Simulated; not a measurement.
# Re2Bi4, a composed functional: a self-consistent calculation at fixed positions

Program: an electronic-structure code (development build), plane waves with its own PAW datasets. The cell is a known structure type with other elements put in, then strained and with its atoms displaced. It was generated, and needn't be a real material.

## Input

Lengths are in Å, energies in eV and positions fractional. Keys for the starting density, mixing and convergence are left out.

```yaml
crystal:
  lattice:
    - [2.053642, 3.562382, -0.00456]
    - [-2.051415, 3.561095, -0.002488]
    - [-0.005342, -0.010492, 10.606557]
  atoms:
    - { symbol: Re, position: [0.307988, 0.324366, 0.258305] }
    - { symbol: Re, position: [0.672923, 0.664155, 0.753723] }
    - { symbol: Bi, position: [0.339388, 0.347303, 0.544086] }
    - { symbol: Bi, position: [0.645894, 0.654843, 0.062118] }
    - { symbol: Bi, position: [0.324278, 0.338592, 0.94675] }
    - { symbol: Bi, position: [0.649357, 0.695652, 0.461672] }
kpoints:
  mp_grid: { grid: [5, 5, 2], shift: [0.0, 0.0, 0.0] }
magnetization:
  spin_polarized: false
scf:
  occupations: { method: fermi_dirac }
  lower_state_search: "off"
hamiltonian:
  pseudopotentials: { kind: paw }
  xc: { exchange: r2scan, correlation: pbe }
basis:
  ecutwfc: 500
```

## Result

- Free energy: -71375.8243 eV per cell, -11895.9707 eV per atom (its zero depends on the PAW datasets)
- Energy extrapolated to zero smearing: -71375.6540 eV per cell
- Valence electrons: 90
- k-points at the start of the run: 26
- Spin: not polarised

Electrons near each atom are the smooth valence density's integral over a sphere (radii in Å: Re 1.40, Bi 1.40). The spheres may overlap, only waves up to 11 Å⁻¹ are summed, and the values aren't ionic charges.

| Atom | Electrons |
|---|---|
| Re 1 | 13.23 |
| Re 2 | 13.21 |
| Bi 3 | 13.33 |
| Bi 4 | 13.12 |
| Bi 5 | 13.12 |
| Bi 6 | 13.33 |

Long-wave Fourier components of the smooth valence density, as its integral over the cell times exp(-iG·r), in electrons:

| h k l | d, Å | Re | Im |
|---|---|---|---|
| 0 0 1 | 10.607 | -1.29 | -0.23 |
| 0 0 2 | 5.303 | 13.8 | 0.13 |
| 1 1 0 | 3.562 | -28.1 | -1.12 |
| 1 0 0 | 3.558 | -28.1 | -1.77 |
| 0 1 0 | 3.556 | -27.8 | 0.59 |
| 0 0 3 | 3.535 | -3.80 | -0.09 |
| 1 1 -1 | 3.378 | -3.58 | -3.14 |
| 1 0 -1 | 3.375 | 8.67 | 0.25 |
| 1 1 1 | 3.374 | 6.43 | -0.71 |
| 0 1 -1 | 3.372 | 5.74 | 0.08 |
| 0 1 1 | 3.371 | -8.04 | -1.77 |
| 1 0 1 | 3.371 | -6.78 | -0.36 |
| 1 1 -2 | 2.959 | 1.01 | 3.31 |
| 1 0 -2 | 2.957 | -9.90 | -1.47 |

This state isn't known to be the ground state.
